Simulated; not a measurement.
# O3FeLa, r2SCAN: a self-consistent calculation at fixed positions

Program: an electronic-structure code (development build), plane waves with its own PAW datasets. The cell is a crystal's, with a point defect. It was generated, and needn't be a real material.

## Input

Lengths are in Å, energies in eV and positions fractional. Keys for the starting density, mixing and convergence are left out.

```yaml
crystal:
  lattice:
    - [3.831283, -0.028981, 0.003344]
    - [-0.028981, 3.837327, 0.039269]
    - [0.003344, 0.039269, 3.832258]
  atoms:
    - { symbol: O, position: [0.484917, 0.489313, 0.516888] }
    - { symbol: O, position: [0.555625, 0.552943, 0.016354] }
    - { symbol: Fe, position: [0.963382, 0.536374, 0.538166] }
    - { symbol: O, position: [0.51896, 0.954452, 0.46913] }
    - { symbol: La, position: [0.968633, 0.023978, 0.038284] }
kpoints:
  mp_grid: { grid: [5, 5, 5], shift: [0.0, 0.0, 0.5] }
magnetization:
  spin_polarized: false
scf:
  occupations: { method: methfessel_paxton, width: 0.1995 }
  lower_state_search: "off"
hamiltonian:
  pseudopotentials: { kind: paw }
  xc: r2scan
basis:
  ecutwfc: 500
```

## Result

- Free energy: -12449.5278 eV per cell, -2489.9056 eV per atom (its zero depends on the PAW datasets)
- Energy extrapolated to zero smearing: -12449.5284 eV per cell
- Valence electrons: 45
- k-points at the start of the run: 63
- Spin: not polarised

Electrons near each atom are the smooth valence density's integral over a sphere (radii in Å: O 0.95, Fe 1.40, La 1.40). The spheres may overlap, only waves up to 11 Å⁻¹ are summed, and the values aren't ionic charges.

| Atom | Electrons |
|---|---|
| O 1 | 5.55 |
| O 2 | 5.55 |
| Fe 3 | 16.23 |
| O 4 | 5.56 |
| La 5 | 8.45 |

Long-wave Fourier components of the smooth valence density, as the integral over the cell of the density times exp(-iG·r), in electrons:

| h k l | d, Å | Re | Im |
|---|---|---|---|
| 0 1 0 | 3.836 | -11.7 | 4.75 |
| 0 0 1 | 3.832 | -11.7 | 0.74 |
| 1 0 0 | 3.831 | 3.62 | 5.94 |
| 0 1 1 | 2.739 | 9.34 | -6.47 |
| 1 -1 0 | 2.732 | -2.28 | -2.03 |
| 1 0 1 | 2.712 | -3.12 | 2.06 |
| 1 0 -1 | 2.707 | -2.88 | -2.94 |
| 1 1 0 | 2.691 | -4.46 | -2.43 |
| 0 1 -1 | 2.684 | 9.74 | 1.74 |
| 1 -1 -1 | 2.238 | 12.0 | 5.15 |
| 1 1 1 | 2.218 | 13.3 | -4.04 |
| 1 -1 1 | 2.211 | 14.5 | 1.38 |
| 1 1 -1 | 2.186 | 13.8 | -0.10 |
| 0 2 0 | 1.918 | 15.7 | -3.55 |

This state isn't known to be the ground state. Spin polarisation was switched off, and a magnetic state may lie much lower.
